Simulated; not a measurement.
# Pd3Sn, PBE: a self-consistent calculation at fixed positions

Program: an electronic-structure code (development build), plane waves with its own PAW datasets. The cell matches entry 9004160 of the Crystallography Open Database, at 1.021 times its volume per atom.

## Input

Lengths are in Å, energies in eV and positions fractional. Keys for the starting density, mixing and convergence are left out.

```yaml
crystal:
  lattice:
    - [3.99452155, 0.0, 0.0]
    - [0.0, 3.99452155, 0.0]
    - [0.0, 0.0, 3.99452155]
  atoms:
    - { symbol: Pd, position: [0.5, 0.5, 0.0] }
    - { symbol: Pd, position: [0.0, 0.5, 0.5] }
    - { symbol: Pd, position: [0.5, 0.0, 0.5] }
    - { symbol: Sn, position: [0.0, 0.0, 0.0] }
kpoints:
  mp_grid: { grid: [5, 5, 5], shift: [0.0, 0.0, 0.0] }
magnetization:
  spin_polarized: false
scf:
  occupations: { method: fermi_dirac }
  lower_state_search: "off"
hamiltonian:
  pseudopotentials: { kind: paw }
  xc: pbe
basis:
  ecutwfc: 420
```

## Result

- Free energy: -26944.7403 eV per cell, -6736.1851 eV per atom (its zero depends on the PAW datasets)
- Energy extrapolated to zero smearing: -26944.7154 eV per cell
- Valence electrons: 68
- k-points at the start of the run: 10
- Spin: not polarised

Electrons near each atom are the smooth valence density's integral over a sphere (radii in Å: Pd 1.40, Sn 1.40). The spheres may overlap, only waves up to 11 Å⁻¹ are summed, and the values aren't ionic charges.

| Atom | Electrons |
|---|---|
| Pd 1 | 17.40 |
| Pd 2 | 17.40 |
| Pd 3 | 17.40 |
| Sn 4 | 12.35 |

Long-wave Fourier components of the smooth valence density, as its integral over the cell times exp(-iG·r), in electrons:

| h k l | d, Å | Re | Im |
|---|---|---|---|
| 0 0 1 | 3.994 | -4.01 | 0.00 |
| 0 1 0 | 3.994 | -4.01 | 0.00 |
| 1 0 0 | 3.994 | -4.01 | 0.00 |
| 0 1 1 | 2.825 | -3.39 | 0.00 |
| 0 1 -1 | 2.825 | -3.39 | 0.00 |
| 1 0 1 | 2.825 | -3.39 | 0.00 |
| 1 0 -1 | 2.825 | -3.39 | 0.00 |
| 1 1 0 | 2.825 | -3.39 | 0.00 |
| 1 -1 0 | 2.825 | -3.39 | 0.00 |
| 1 1 1 | 2.306 | 33.1 | 0.00 |
| 1 1 -1 | 2.306 | 33.1 | 0.00 |
| 1 -1 1 | 2.306 | 33.1 | 0.00 |
| 1 -1 -1 | 2.306 | 33.1 | 0.00 |
| 0 0 2 | 1.997 | 27.3 | 0.00 |

This state isn't known to be the ground state.
